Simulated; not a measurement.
# Li5O6Re, PBE: a self-consistent calculation at fixed positions

Program: an electronic-structure code (development build), plane waves with its own PAW datasets. The cell is strained, with displaced atoms. It was generated, and needn't be a real material.

## Input

Lengths are in Å, energies in eV and positions fractional. Keys for the starting density, mixing and convergence are left out.

```yaml
crystal:
  lattice:
    - [2.540395, 4.224071, -0.046726]
    - [2.385057, -4.13391, 0.006691]
    - [1.728272, 0.059822, -4.776294]
  atoms:
    - { symbol: Li, position: [0.667227, 0.330255, 0.995088] }
    - { symbol: Li, position: [0.33461, 0.67587, 0.998347] }
    - { symbol: Li, position: [0.830917, 0.180379, 0.50339] }
    - { symbol: Li, position: [0.18038, 0.818413, 0.488974] }
    - { symbol: O, position: [0.613001, 0.912757, 0.244332] }
    - { symbol: O, position: [0.081212, 0.381188, 0.765203] }
    - { symbol: O, position: [0.385441, 0.075917, 0.767556] }
    - { symbol: O, position: [0.924501, 0.619896, 0.231611] }
    - { symbol: O, position: [0.778748, 0.768077, 0.776371] }
    - { symbol: O, position: [0.22186, 0.225115, 0.223512] }
    - { symbol: Li, position: [0.495004, 0.494015, 0.504208] }
    - { symbol: Re, position: [0.994057, 0.993239, 0.998521] }
kpoints:
  mp_grid: { grid: [5, 5, 4], shift: [0.0, 0.5, 0.0] }
magnetization:
  spin_polarized: false
scf:
  occupations: { method: fermi_dirac }
  lower_state_search: "off"
hamiltonian:
  pseudopotentials: { kind: paw }
  xc: pbe
basis:
  ecutwfc: 420
```

## Result

- Free energy: -15304.5271 eV per cell, -1275.3773 eV per atom (its zero depends on the PAW datasets)
- Energy extrapolated to zero smearing: -15304.5271 eV per cell
- Valence electrons: 66
- k-points at the start of the run: 51
- Spin: not polarised

Electrons near each atom are the smooth valence density's integral over a sphere (radii in Å: Li 1.40, O 0.95, Re 1.40). The spheres may overlap, only waves up to 11 Å⁻¹ are summed, and the values aren't ionic charges.

| Atom | Electrons |
|---|---|
| Li 1 | 3.91 |
| Li 2 | 3.94 |
| Li 3 | 3.56 |
| Li 4 | 3.57 |
| O 5 | 5.81 |
| O 6 | 5.84 |
| O 7 | 5.82 |
| O 8 | 5.85 |
| O 9 | 5.83 |
| O 10 | 5.80 |
| Li 11 | 3.75 |
| Re 12 | 15.58 |

Long-wave Fourier components of the smooth valence density, as the integral over the cell of the density times exp(-iG·r), in electrons:

| h k l | d, Å | Re | Im |
|---|---|---|---|
| 0 0 1 | 4.762 | 12.6 | 0.11 |
| 1 -1 0 | 4.177 | 11.1 | -0.08 |
| 1 0 0 | 4.093 | 11.0 | 0.01 |
| 0 1 0 | 3.989 | 10.5 | 0.74 |
| 1 0 1 | 3.738 | 9.67 | 0.22 |
| 0 1 1 | 3.629 | 9.94 | 0.29 |
| 1 -1 1 | 3.159 | 7.98 | -0.62 |
| 1 -1 -1 | 3.121 | 7.30 | -0.57 |
| 1 0 -1 | 2.712 | 4.88 | 0.26 |
| 0 1 -1 | 2.692 | 3.92 | 0.45 |
| 1 1 1 | 2.436 | 3.11 | 0.43 |
| 2 -1 0 | 2.417 | 4.69 | 0.43 |
| 1 0 2 | 2.414 | 1.31 | -0.10 |
| 0 0 2 | 2.381 | -7.56 | 0.73 |

This state isn't known to be the ground state.
